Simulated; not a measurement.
# Ca4Pt8O16, a composed functional: a self-consistent calculation at fixed positions

Program: an electronic-structure code (development build), plane waves with its own PAW datasets. The cell is disordered. It was generated, and needn't be a real material.

## Input

Lengths are in Å, energies in eV and positions fractional. Keys for the starting density, mixing and convergence are left out.

```yaml
crystal:
  lattice:
    - [6.801442, 2.632725, 0.682911]
    - [-0.877071, 7.340235, 0.532534]
    - [-0.891045, 0.147348, 6.957686]
  atoms:
    - { symbol: Ca, position: [0.431293, 0.840764, 0.02317] }
    - { symbol: Ca, position: [0.029714, 0.873409, 0.731014] }
    - { symbol: Ca, position: [0.114546, 0.459332, 0.451028] }
    - { symbol: Ca, position: [0.394894, 0.52095, 0.771927] }
    - { symbol: Pt, position: [0.711437, 0.261477, 0.622168] }
    - { symbol: Pt, position: [0.013855, 0.877182, 0.147744] }
    - { symbol: Pt, position: [0.216696, 0.218991, 0.902244] }
    - { symbol: Pt, position: [0.448422, 0.380839, 0.184546] }
    - { symbol: Pt, position: [0.973769, 0.138232, 0.375827] }
    - { symbol: Pt, position: [0.617208, 0.932357, 0.669916] }
    - { symbol: Pt, position: [0.756379, 0.701305, 0.288412] }
    - { symbol: Pt, position: [0.065212, 0.545266, 0.025196] }
    - { symbol: O, position: [0.911145, 0.17535, 0.88417] }
    - { symbol: O, position: [0.530604, 0.170245, 0.866451] }
    - { symbol: O, position: [0.187696, 0.814006, 0.424403] }
    - { symbol: O, position: [0.844815, 0.422276, 0.817275] }
    - { symbol: O, position: [0.63664, 0.651582, 0.573076] }
    - { symbol: O, position: [0.21701, 0.221832, 0.221024] }
    - { symbol: O, position: [0.304105, 0.979825, 0.318274] }
    - { symbol: O, position: [0.793597, 0.766667, 0.966133] }
    - { symbol: O, position: [0.500721, 0.171417, 0.44446] }
    - { symbol: O, position: [0.020663, 0.2129, 0.665769] }
    - { symbol: O, position: [0.467109, 0.590228, 0.427804] }
    - { symbol: O, position: [0.277256, 0.659346, 0.253435] }
    - { symbol: O, position: [0.677741, 0.641649, 0.824319] }
    - { symbol: O, position: [0.751257, 0.05176, 0.985588] }
    - { symbol: O, position: [0.869228, 0.624004, 0.669081] }
    - { symbol: O, position: [0.963264, 0.286621, 0.081553] }
kpoints:
  mp_grid: { grid: [3, 3, 3], shift: [0.0, 0.5, 0.5] }
magnetization:
  spin_polarized: false
scf:
  occupations: { method: gaussian, width: 0.2141 }
  lower_state_search: "off"
hamiltonian:
  pseudopotentials: { kind: paw }
  xc: { exchange: { rpw86: 0.63, slater: 0.37 }, correlation: pbe }
basis:
  ecutwfc: 420
```

## Result

- Free energy: -115667.0610 eV per cell, -4130.9665 eV per atom (its zero depends on the PAW datasets)
- Energy extrapolated to zero smearing: -115666.8449 eV per cell
- Valence electrons: 280
- k-points at the start of the run: 14
- Spin: not polarised

Electrons near each atom are the smooth valence density's integral over a sphere (radii in Å: Ca 1.40, Pt 1.40, O 0.95). The spheres may overlap, only waves up to 11 Å⁻¹ are summed, and the values aren't ionic charges.

| Atom | Electrons |
|---|---|
| Ca 1 | 8.56 |
| Ca 2 | 8.60 |
| Ca 3 | 8.55 |
| Ca 4 | 8.59 |
| Pt 5 | 16.88 |
| Pt 6 | 16.98 |
| Pt 7 | 16.93 |
| Pt 8 | 16.69 |
| Pt 9 | 16.87 |
| Pt 10 | 16.79 |
| Pt 11 | 16.76 |
| Pt 12 | 16.96 |
| O 13 | 5.47 |
| O 14 | 5.45 |
| O 15 | 5.46 |
| O 16 | 5.42 |
| O 17 | 5.48 |
| O 18 | 5.45 |
| O 19 | 5.35 |
| O 20 | 5.47 |
| O 21 | 5.41 |
| O 22 | 5.58 |
| O 23 | 5.41 |
| O 24 | 5.49 |
| O 25 | 5.52 |
| O 26 | 5.39 |
| O 27 | 5.48 |
| O 28 | 5.46 |

Long-wave Fourier components of the smooth valence density, as its integral over the cell times exp(-iG·r), in electrons:

| h k l | d, Å | Re | Im |
|---|---|---|---|
| 0 1 0 | 7.123 | -0.59 | -8.81 |
| 1 0 0 | 7.080 | 22.1 | 11.5 |
| 0 0 1 | 6.968 | 12.3 | -3.70 |
| 1 1 0 | 5.822 | -6.75 | 5.37 |
| 0 1 1 | 5.296 | 10.3 | 5.65 |
| 1 0 -1 | 5.086 | 46.3 | -6.96 |
| 1 0 1 | 4.854 | -14.6 | -32.5 |
| 0 1 -1 | 4.716 | -20.3 | -3.74 |
| 1 1 1 | 4.596 | -14.1 | 2.10 |
| 1 -1 0 | 4.480 | 24.2 | 11.1 |
| 1 1 -1 | 4.350 | -26.3 | 25.2 |
| 1 -1 -1 | 3.957 | 19.0 | 18.9 |
| 1 -1 1 | 3.605 | -3.23 | -24.4 |
| 1 2 0 | 3.570 | 6.28 | -22.0 |

This state isn't known to be the ground state.
